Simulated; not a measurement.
# CdNi3N, r2SCAN: a self-consistent calculation at fixed positions

Program: an electronic-structure code (development build), plane waves with its own PAW datasets. The cell matches entry 1563188 of the Crystallography Open Database, at 1.012 times its volume per atom.

## Input

Lengths are in Å, energies in eV and positions fractional. Keys for the starting density, mixing and convergence are left out.

```yaml
crystal:
  lattice:
    - [3.863276, 0.0, 0.0]
    - [0.0, 3.863276, 0.0]
    - [0.0, 0.0, 3.863276]
  atoms:
    - { symbol: Cd, position: [0.0, 0.0, 0.0] }
    - { symbol: Ni, position: [0.0, 0.5, 0.5] }
    - { symbol: Ni, position: [0.5, 0.0, 0.5] }
    - { symbol: Ni, position: [0.5, 0.5, 0.0] }
    - { symbol: "N", position: [0.5, 0.5, 0.5] }
kpoints:
  mp_grid: { grid: [5, 5, 5], shift: [0.0, 0.0, 0.0] }
magnetization:
  spin_polarized: false
scf:
  occupations: { method: fermi_dirac, width: 0.0346 }
  lower_state_search: "off"
hamiltonian:
  pseudopotentials: { kind: paw }
  xc: r2scan
basis:
  ecutwfc: 500
```

## Result

- Free energy: -26189.3193 eV per cell, -5237.8639 eV per atom (its zero depends on the PAW datasets)
- Energy extrapolated to zero smearing: -26189.3132 eV per cell
- Valence electrons: 79
- k-points at the start of the run: 10
- Spin: not polarised

Electrons near each atom are the smooth valence density's integral over a sphere (radii in Å: Cd 1.40, Ni 1.38, N 1.02). The spheres may overlap, only waves up to 11 Å⁻¹ are summed, and the values aren't ionic charges.

| Atom | Electrons |
|---|---|
| Cd 1 | 18.99 |
| Ni 2 | 18.09 |
| Ni 3 | 18.09 |
| Ni 4 | 18.09 |
| N 5 | 5.03 |

Long-wave Fourier components of the smooth valence density, as its integral over the cell times exp(-iG·r), in electrons:

| h k l | d, Å | Re | Im |
|---|---|---|---|
| 0 0 1 | 3.863 | -3.42 | 0.00 |
| 0 1 0 | 3.863 | -3.42 | 0.00 |
| 1 0 0 | 3.863 | -3.42 | 0.00 |
| 0 1 1 | 2.732 | 2.59 | 0.00 |
| 0 1 -1 | 2.732 | 2.59 | 0.00 |
| 1 0 1 | 2.732 | 2.59 | 0.00 |
| 1 0 -1 | 2.732 | 2.59 | 0.00 |
| 1 1 0 | 2.732 | 2.59 | 0.00 |
| 1 -1 0 | 2.732 | 2.59 | 0.00 |
| 1 1 1 | 2.231 | 42.3 | 0.00 |
| 1 1 -1 | 2.231 | 42.3 | 0.00 |
| 1 -1 1 | 2.231 | 42.3 | 0.00 |
| 1 -1 -1 | 2.231 | 42.3 | 0.00 |
| 0 0 2 | 1.932 | 41.4 | 0.00 |

This state isn't known to be the ground state.
